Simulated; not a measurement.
# SrAu2Ge2, a composed functional: a self-consistent calculation at fixed positions

Program: an electronic-structure code (development build), plane waves with its own PAW datasets. The cell is a known structure type with other elements put in, at an estimated volume. It was generated, and needn't be a real material.

## Input

Lengths are in Å, energies in eV and positions fractional. Keys for the starting density, mixing and convergence are left out.

```yaml
crystal:
  lattice:
    - [0.0, 4.507672, 0.0]
    - [4.507672, 0.0, 0.0]
    - [2.253836, 2.253836, -5.204682]
  atoms:
    - { symbol: Sr, position: [0.0, 0.0, 0.0] }
    - { symbol: Au, position: [0.75, 0.25, 0.5] }
    - { symbol: Au, position: [0.25, 0.75, 0.5] }
    - { symbol: Ge, position: [0.379, 0.379, 0.242] }
    - { symbol: Ge, position: [0.621, 0.621, 0.758] }
kpoints:
  mp_grid: { grid: [3, 3, 2], shift: [0, 0, 0] }
magnetization:
  spin_polarized: false
scf:
  occupations: { method: fermi_dirac }
hamiltonian:
  pseudopotentials: { kind: paw }
  xc:
    exchange: pbe
    correlation: pbe
    exx: { coeff: 0.258, omega: 0.331 }
basis:
  ecutwfc: 420
```

## Result

The hybrid ran on the mesh above. Its free energy and density were then corrected to a 4×4×4 mesh, by adding the change that a PBE run showed between the two meshes.

- Free energy: -38445.6143 eV per cell, -7689.1229 eV per atom (its zero depends on the PAW datasets)
- Valence electrons: 76
- k-points at the start of the run: 8
- Spin: not polarised

Electrons near each atom are the smooth valence density's integral over a sphere (radii in Å: Sr 1.40, Au 1.40, Ge 1.40). The spheres may overlap, only waves up to 11 Å⁻¹ are summed, and the values aren't ionic charges.

| Atom | Electrons |
|---|---|
| Sr 1 | 7.97 |
| Au 2 | 17.97 |
| Au 3 | 17.97 |
| Ge 4 | 13.06 |
| Ge 5 | 13.06 |

Long-wave Fourier components of the smooth valence density, as its integral over the cell times exp(-iG·r), in electrons:

| h k l | d, Å | Re | Im |
|---|---|---|---|
| 0 0 1 | 5.205 | -23.5 | 0.00 |
| 0 1 0 | 4.136 | -10.0 | 0.00 |
| 0 1 1 | 4.136 | -10.0 | 0.00 |
| 1 0 0 | 4.136 | -10.0 | 0.00 |
| 1 0 1 | 4.136 | -10.0 | 0.00 |
| 1 1 1 | 3.187 | 0.16 | 0.00 |
| 1 -1 0 | 3.187 | 0.16 | 0.00 |
| 0 1 2 | 2.749 | 16.0 | 0.00 |
| 0 1 -1 | 2.749 | 16.0 | 0.00 |
| 1 0 2 | 2.749 | 16.0 | 0.00 |
| 1 0 -1 | 2.749 | 16.0 | 0.00 |
| 1 1 0 | 2.718 | 26.3 | 0.00 |
| 1 1 2 | 2.718 | 26.3 | 0.00 |
| 1 -1 1 | 2.718 | 26.3 | 0.00 |

This state isn't known to be the ground state.
